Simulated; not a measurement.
# Nb4Cr4Pb4, PBE: a self-consistent calculation at fixed positions

Program: an electronic-structure code (development build), plane waves with its own PAW datasets. The cell is a known structure type with other elements put in, then strained and with its atoms displaced. It was generated, and needn't be a real material.

## Input

Lengths are in Å, energies in eV and positions fractional. Keys for the starting density, mixing and convergence are left out.

```yaml
crystal:
  lattice:
    - [5.057699, -0.140923, 0.046551]
    - [-0.140923, 4.963016, -0.019893]
    - [0.079995, -0.034185, 8.791047]
  atoms:
    - { symbol: Nb, position: [0.98613, 0.49476, 0.678916] }
    - { symbol: Nb, position: [0.499039, 0.995117, 0.672015] }
    - { symbol: Nb, position: [0.990332, 0.998056, 0.328437] }
    - { symbol: Nb, position: [0.496001, 0.497498, 0.320543] }
    - { symbol: Cr, position: [0.989931, 0.983366, 0.917803] }
    - { symbol: Cr, position: [0.500595, 0.508544, 0.915118] }
    - { symbol: Cr, position: [0.005627, 0.491547, 0.099339] }
    - { symbol: Cr, position: [0.498952, 0.996723, 0.104482] }
    - { symbol: Pb, position: [0.01042, 0.0009, 0.625914] }
    - { symbol: Pb, position: [0.498907, 0.498224, 0.622933] }
    - { symbol: Pb, position: [0.00358, 0.507782, 0.370424] }
    - { symbol: Pb, position: [0.504041, 0.006702, 0.372082] }
kpoints:
  mp_grid: { grid: [4, 4, 2], shift: [0.5, 0.5, 0.0] }
magnetization:
  spin_polarized: false
scf:
  occupations: { method: fermi_dirac }
  lower_state_search: "off"
hamiltonian:
  pseudopotentials: { kind: paw }
  xc: pbe
basis:
  ecutwfc: 420
```

## Result

- Free energy: -79321.2842 eV per cell, -6610.1070 eV per atom (its zero depends on the PAW datasets)
- Energy extrapolated to zero smearing: -79321.0612 eV per cell
- Valence electrons: 164
- k-points at the start of the run: 16
- Spin: not polarised

Electrons near each atom are the smooth valence density's integral over a sphere (radii in Å: Nb 1.40, Cr 1.40, Pb 1.40). The spheres may overlap, only waves up to 11 Å⁻¹ are summed, and the values aren't ionic charges.

| Atom | Electrons |
|---|---|
| Nb 1 | 11.76 |
| Nb 2 | 11.81 |
| Nb 3 | 11.86 |
| Nb 4 | 11.82 |
| Cr 5 | 12.91 |
| Cr 6 | 12.91 |
| Cr 7 | 13.07 |
| Cr 8 | 13.10 |
| Pb 9 | 12.92 |
| Pb 10 | 12.90 |
| Pb 11 | 12.97 |
| Pb 12 | 13.01 |

Long-wave Fourier components of the smooth valence density, as its integral over the cell times exp(-iG·r), in electrons:

| h k l | d, Å | Re | Im |
|---|---|---|---|
| 0 0 1 | 8.790 | -13.2 | -3.05 |
| 1 0 0 | 5.051 | -0.11 | 0.73 |
| 0 1 0 | 4.957 | -0.02 | 1.33 |
| 1 0 1 | 4.414 | -0.04 | 0.81 |
| 0 0 2 | 4.395 | -5.25 | -2.13 |
| 1 0 -1 | 4.346 | 1.01 | -0.26 |
| 0 1 -1 | 4.331 | 0.07 | 1.60 |
| 0 1 1 | 4.305 | -1.82 | 1.08 |
| 1 -1 0 | 3.642 | -0.01 | 0.45 |
| 1 1 0 | 3.443 | -0.13 | 1.07 |
| 1 -1 1 | 3.386 | 2.25 | 20.0 |
| 1 0 2 | 3.345 | -0.84 | 0.58 |
| 1 -1 -1 | 3.343 | -0.34 | -17.1 |
| 0 1 -2 | 3.300 | 2.49 | 1.05 |

This state isn't known to be the ground state.
